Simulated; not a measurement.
# Co2F6, a composed functional: a self-consistent calculation at fixed positions

Program: an electronic-structure code (development build), plane waves with its own PAW datasets. The cell is a known structure type with other elements put in, then strained and with its atoms displaced. It was generated, and needn't be a real material.

## Input

Lengths are in Å, energies in eV and positions fractional. Keys for the starting density, mixing and convergence are left out.

```yaml
crystal:
  lattice:
    - [4.792883, 0.016966, 0.06382]
    - [-2.381749, 4.260116, -0.007129]
    - [0.048962, -2.819384, 4.447419]
  atoms:
    - { symbol: Co, position: [0.08983, 0.069413, 0.005173] }
    - { symbol: Co, position: [0.479054, 0.956217, 0.485803] }
    - { symbol: F, position: [0.243162, 0.893441, 0.733351] }
    - { symbol: F, position: [0.871339, 0.123229, 0.760333] }
    - { symbol: F, position: [0.628212, 0.474331, 0.71707] }
    - { symbol: F, position: [0.784842, 0.140028, 0.267291] }
    - { symbol: F, position: [0.084146, 0.851231, 0.256173] }
    - { symbol: F, position: [0.361101, 0.48075, 0.242165] }
kpoints:
  mp_grid: { grid: [3, 3, 2], shift: [0, 0, 0] }
magnetization:
  spin_polarized: false
scf:
  occupations: { method: gaussian, width: 0.0387 }
hamiltonian:
  pseudopotentials: { kind: paw }
  xc:
    exchange: pbe
    correlation: pbe
    exx: [{ coeff: 0.39, omega: 0.95 }, { coeff: 0.047 }]
basis:
  ecutwfc: 420
```

## Result

The hybrid ran on the mesh above. Its free energy and density were then corrected to a 5×5×4 mesh, by adding the change that a PBE run showed between the two meshes.

- Free energy: -15090.0890 eV per cell, -1886.2611 eV per atom (its zero depends on the PAW datasets)
- Valence electrons: 76
- k-points at the start of the run: 10
- Spin: not polarised

Electrons near each atom are the smooth valence density's integral over a sphere (radii in Å: Co 1.39, F 0.96). The spheres may overlap, only waves up to 11 Å⁻¹ are summed, and the values aren't ionic charges.

| Atom | Electrons |
|---|---|
| Co 1 | 18.71 |
| Co 2 | 17.51 |
| F 3 | 6.93 |
| F 4 | 6.75 |
| F 5 | 6.69 |
| F 6 | 6.71 |
| F 7 | 6.69 |
| F 8 | 7.00 |

Long-wave Fourier components of the smooth valence density, as the integral over the cell of the density times exp(-iG·r), in electrons:

| h k l | d, Å | Re | Im |
|---|---|---|---|
| 0 0 1 | 4.463 | -2.14 | -1.83 |
| 0 1 -1 | 4.053 | -1.70 | -9.80 |
| 1 0 0 | 4.032 | 0.93 | -8.10 |
| 1 -1 0 | 3.959 | 1.20 | -0.76 |
| 0 1 0 | 3.618 | 29.1 | -4.03 |
| 1 -1 1 | 3.565 | 32.8 | -2.49 |
| 1 0 -1 | 3.507 | 29.1 | -4.49 |
| 1 0 1 | 2.653 | 17.5 | -6.52 |
| 0 1 -2 | 2.619 | 16.7 | -4.60 |
| 1 -1 -1 | 2.587 | 17.1 | -0.81 |
| 1 1 -1 | 2.454 | 0.94 | -5.13 |
| 1 -2 1 | 2.439 | 9.86 | 1.10 |
| 2 -1 0 | 2.396 | 6.78 | -7.68 |
| 0 1 1 | 2.280 | 0.42 | -7.28 |

This state isn't known to be the ground state. Spin polarisation was switched off, and a magnetic state may lie much lower.
